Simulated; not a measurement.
# Bi4Y2I2O8, PBE: a self-consistent calculation at fixed positions

Program: an electronic-structure code (development build), plane waves with its own PAW datasets. The cell is strained, with displaced atoms. It was generated, and needn't be a real material.

## Input

Lengths are in Å, energies in eV and positions fractional. Keys for the starting density, mixing and convergence are left out.

```yaml
crystal:
  lattice:
    - [7.826508, -0.034196, -0.065906]
    - [-0.017098, 3.927167, 0.003979]
    - [-0.080757, 0.00975, 9.489185]
  atoms:
    - { symbol: Bi, position: [0.246949, 0.495869, 0.755509] }
    - { symbol: Bi, position: [0.760189, 0.47141, 0.745238] }
    - { symbol: Bi, position: [0.247539, 0.52773, 0.24928] }
    - { symbol: Bi, position: [0.73436, 0.466582, 0.267835] }
    - { symbol: "Y", position: [0.009306, 0.000634, 0.013291] }
    - { symbol: "Y", position: [0.498717, 0.969857, 0.986476] }
    - { symbol: I, position: [0.005578, 0.979984, 0.518404] }
    - { symbol: I, position: [0.511464, 0.01683, 0.488076] }
    - { symbol: O, position: [0.264839, 0.97245, 0.839395] }
    - { symbol: O, position: [0.747705, 0.029944, 0.852029] }
    - { symbol: O, position: [0.004979, 0.524082, 0.876961] }
    - { symbol: O, position: [0.483049, 0.46577, 0.861598] }
    - { symbol: O, position: [0.2501, 0.979313, 0.155791] }
    - { symbol: O, position: [0.753302, 0.968601, 0.135884] }
    - { symbol: O, position: [0.987151, 0.444242, 0.14262] }
    - { symbol: O, position: [0.495797, 0.52096, 0.150201] }
kpoints:
  mp_grid: { grid: [3, 5, 2], shift: [0.0, 0.0, 0.5] }
magnetization:
  spin_polarized: false
scf:
  occupations: { method: fermi_dirac }
  lower_state_search: "off"
hamiltonian:
  pseudopotentials: { kind: paw }
  xc: pbe
basis:
  ecutwfc: 420
```

## Result

- Free energy: -76857.4452 eV per cell, -4803.5903 eV per atom (its zero depends on the PAW datasets)
- Energy extrapolated to zero smearing: -76857.4451 eV per cell
- Valence electrons: 164
- k-points at the start of the run: 15
- Spin: not polarised

Electrons near each atom are the smooth valence density's integral over a sphere (radii in Å: Bi 1.40, Y 1.40, I 1.40, O 0.95). The spheres may overlap, only waves up to 11 Å⁻¹ are summed, and the values aren't ionic charges.

| Atom | Electrons |
|---|---|
| Bi 1 | 12.99 |
| Bi 2 | 12.78 |
| Bi 3 | 12.93 |
| Bi 4 | 12.68 |
| Y 5 | 9.01 |
| Y 6 | 8.95 |
| I 7 | 15.13 |
| I 8 | 15.14 |
| O 9 | 5.78 |
| O 10 | 5.73 |
| O 11 | 5.70 |
| O 12 | 5.74 |
| O 13 | 5.78 |
| O 14 | 5.65 |
| O 15 | 5.70 |
| O 16 | 5.71 |

Long-wave Fourier components of the smooth valence density, as the integral over the cell of the density times exp(-iG·r), in electrons:

| h k l | d, Å | Re | Im |
|---|---|---|---|
| 0 0 1 | 9.488 | 15.4 | 0.34 |
| 1 0 0 | 7.825 | -0.44 | -0.59 |
| 1 0 -1 | 6.088 | -0.16 | -5.24 |
| 1 0 1 | 5.987 | 1.18 | -0.07 |
| 0 0 2 | 4.744 | -12.5 | 1.36 |
| 1 0 -2 | 4.088 | 1.77 | 10.5 |
| 1 0 2 | 4.027 | 1.24 | -5.53 |
| 0 1 0 | 3.927 | -0.65 | -0.69 |
| 2 0 0 | 3.913 | -1.11 | -1.76 |
| 2 0 -1 | 3.639 | -5.02 | 4.34 |
| 0 1 1 | 3.631 | -8.48 | 2.34 |
| 0 1 -1 | 3.626 | -12.3 | 0.28 |
| 2 0 1 | 3.596 | -11.4 | 3.08 |
| 1 -1 0 | 3.522 | -6.60 | -0.26 |

This state isn't known to be the ground state.
